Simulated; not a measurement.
# F6PtMn, revPBE with spin-orbit coupling: a self-consistent calculation at fixed positions

Program: an electronic-structure code (development build), plane waves with its own PAW datasets. The cell is strained, with displaced atoms. It was generated, and needn't be a real material.

## Input

Lengths are in Å, energies in eV and positions fractional. Keys for the starting density, mixing and convergence are left out.

```yaml
crystal:
  lattice:
    - [5.158278, 0.023508, 0.04967]
    - [-2.55878, 4.453584, -0.148657]
    - [0.032715, -3.110128, 4.891162]
  atoms:
    - { symbol: F, position: [0.24203, 0.874626, 0.738148] }
    - { symbol: F, position: [0.86981, 0.115334, 0.741871] }
    - { symbol: F, position: [0.648499, 0.529592, 0.767272] }
    - { symbol: F, position: [0.763587, 0.11733, 0.23184] }
    - { symbol: F, position: [0.147309, 0.880533, 0.235249] }
    - { symbol: F, position: [0.371644, 0.496903, 0.253748] }
    - { symbol: Pt, position: [0.009645, 0.016596, 0.00658] }
    - { symbol: Mn, position: [0.471672, 0.996028, 0.493099], spin: 4.5, spin_axis: [0.00564, -0.53657, 0.84384] }
kpoints:
  mp_grid: { grid: [4, 5, 4], shift: [0.5, 0.0, 0.0] }
magnetization:
  noncollinear: true
  spin_orbit: true
scf:
  occupations: { method: fermi_dirac }
hamiltonian:
  pseudopotentials: { kind: paw_fr }
  xc: revpbe
basis:
  ecutwfc: 420
```

## Result

- Free energy: -21326.4508 eV per cell, -2665.8064 eV per atom (its zero depends on the PAW datasets)
- Energy extrapolated to zero smearing: -21326.4433 eV per cell
- Valence electrons: 75
- k-points at the start of the run: 80
- Spin: spinor wavefunctions
- Total spin moment of the cell: about (3.5, -2.3, 2.6) μB

Electrons near each atom are the smooth valence density's integral over a sphere (radii in Å: F 0.96, Pt 1.40, Mn 1.40). The spheres may overlap, only waves up to 11 Å⁻¹ are summed, and the values aren't ionic charges. The spin moments are the program's own, under a smooth weight round each atom that overlaps its neighbours', so an atom can show some of a neighbour's spin and they needn't add up to the total.

| Atom | Electrons | Spin moment (x, y, z), μB |
|---|---|---|
| F 1 | 6.73 | 0.17, -0.11, 0.13 |
| F 2 | 6.67 | 0.10, -0.08, 0.08 |
| F 3 | 6.76 | 0.14, -0.09, 0.10 |
| F 4 | 6.76 | 0.08, -0.06, 0.06 |
| F 5 | 6.73 | 0.21, -0.15, 0.16 |
| F 6 | 6.77 | 0.16, -0.11, 0.12 |
| Pt 7 | 17.40 | 0.14, -0.13, 0.11 |
| Mn 8 | 14.44 | 2.89, -1.85, 2.13 |

Long-wave Fourier components of the smooth valence density, as its integral over the cell times exp(-iG·r), in electrons:

| h k l | d, Å | Re | Im |
|---|---|---|---|
| 0 0 1 | 4.802 | 2.80 | -1.06 |
| 0 1 -1 | 4.329 | 2.79 | -0.80 |
| 1 0 0 | 4.268 | 2.45 | -2.86 |
| 1 -1 0 | 4.196 | 2.02 | -0.66 |
| 1 -1 1 | 3.861 | 29.7 | 2.28 |
| 1 0 -1 | 3.825 | 30.2 | 1.48 |
| 0 1 0 | 3.701 | 29.2 | 0.33 |
| 0 1 -2 | 2.881 | 15.4 | 1.97 |
| 1 0 1 | 2.793 | 13.8 | 2.89 |
| 1 -1 -1 | 2.740 | 14.7 | 1.01 |
| 1 1 -1 | 2.587 | 5.39 | 1.41 |
| 2 -1 0 | 2.579 | 2.83 | 4.31 |
| 1 -2 1 | 2.565 | 5.51 | 2.41 |
| 1 -1 2 | 2.469 | -0.06 | -0.87 |

This state isn't known to be the ground state.
